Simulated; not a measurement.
# Cm2Cl6, PBE: a self-consistent calculation at fixed positions

Program: an electronic-structure code (development build), plane waves with its own PAW datasets. The cell is strained, with displaced atoms. It was generated, and needn't be a real material.

## Input

Lengths are in Å, energies in eV and positions fractional. Keys for the starting density, mixing and convergence are left out.

```yaml
crystal:
  lattice:
    - [3.75379, 6.477921, -0.036829]
    - [-3.523272, 6.344831, -0.094576]
    - [0.032772, -0.043055, 4.33889]
  atoms:
    - { symbol: Cm, position: [0.348006, 0.321283, 0.223216], spin: 7.0 }
    - { symbol: Cm, position: [0.647907, 0.672802, 0.77278], spin: -7.0 }
    - { symbol: Cl, position: [0.384083, 0.919959, 0.281137], spin: 0.0 }
    - { symbol: Cl, position: [0.085602, 0.303372, 0.725042], spin: 0.0 }
    - { symbol: Cl, position: [0.714223, 0.374173, 0.249575], spin: 0.0 }
    - { symbol: Cl, position: [0.598623, 0.072003, 0.728569], spin: 0.0 }
    - { symbol: Cl, position: [0.924948, 0.677464, 0.223459], spin: 0.0 }
    - { symbol: Cl, position: [0.284564, 0.629467, 0.76225], spin: 0.0 }
kpoints:
  mp_grid: { grid: [3, 3, 4], shift: [0.0, 0.0, 0.5] }
magnetization:
  spin_polarized: true
scf:
  occupations: { method: cold, width: 0.0401 }
hamiltonian:
  pseudopotentials: { kind: paw }
  xc: pbe
basis:
  ecutwfc: 420
```

## Result

- Free energy: -38882.4340 eV per cell, -4860.3043 eV per atom (its zero depends on the PAW datasets)
- Energy extrapolated to zero smearing: -38882.4340 eV per cell
- Valence electrons: 78
- k-points at the start of the run: 18
- Spin: collinear
- Total spin moment of the cell: about 0.0 μB

Electrons near each atom are the smooth valence density's integral over a sphere (radii in Å: Cm 1.40, Cl 1.28). The spheres may overlap, only waves up to 11 Å⁻¹ are summed, and the values aren't ionic charges. The spin moments are the program's own, from other spheres that don't overlap.

| Atom | Electrons | Spin moment, μB |
|---|---|---|
| Cm 1 | 15.19 | 6.67 |
| Cm 2 | 15.20 | -6.64 |
| Cl 3 | 6.27 | 0.00 |
| Cl 4 | 6.23 | 0.00 |
| Cl 5 | 6.23 | 0.00 |
| Cl 6 | 6.29 | 0.00 |
| Cl 7 | 6.24 | 0.00 |
| Cl 8 | 6.23 | 0.00 |

Long-wave Fourier components of the smooth valence density, as its integral over the cell times exp(-iG·r), in electrons:

| h k l | d, Å | Re | Im |
|---|---|---|---|
| 1 0 0 | 6.427 | -19.1 | -1.12 |
| 1 1 0 | 6.407 | -17.8 | -1.17 |
| 0 1 0 | 6.228 | -15.7 | -0.15 |
| 0 0 1 | 4.338 | 2.76 | 0.10 |
| 2 1 0 | 3.743 | 14.5 | 0.78 |
| 1 -1 0 | 3.636 | 9.86 | -0.53 |
| 1 1 -1 | 3.627 | -13.4 | 1.42 |
| 1 2 0 | 3.626 | 12.1 | 1.14 |
| 1 0 1 | 3.602 | -11.4 | -0.33 |
| 0 1 -1 | 3.600 | 10.8 | 0.80 |
| 1 0 -1 | 3.589 | 9.50 | 1.02 |
| 1 1 1 | 3.558 | 11.7 | 1.63 |
| 0 1 1 | 3.521 | -16.9 | 1.38 |
| 2 0 0 | 3.213 | -7.23 | -0.28 |

This state isn't known to be the ground state. An open f shell has many self-consistent states, and a run often ends in a higher one.
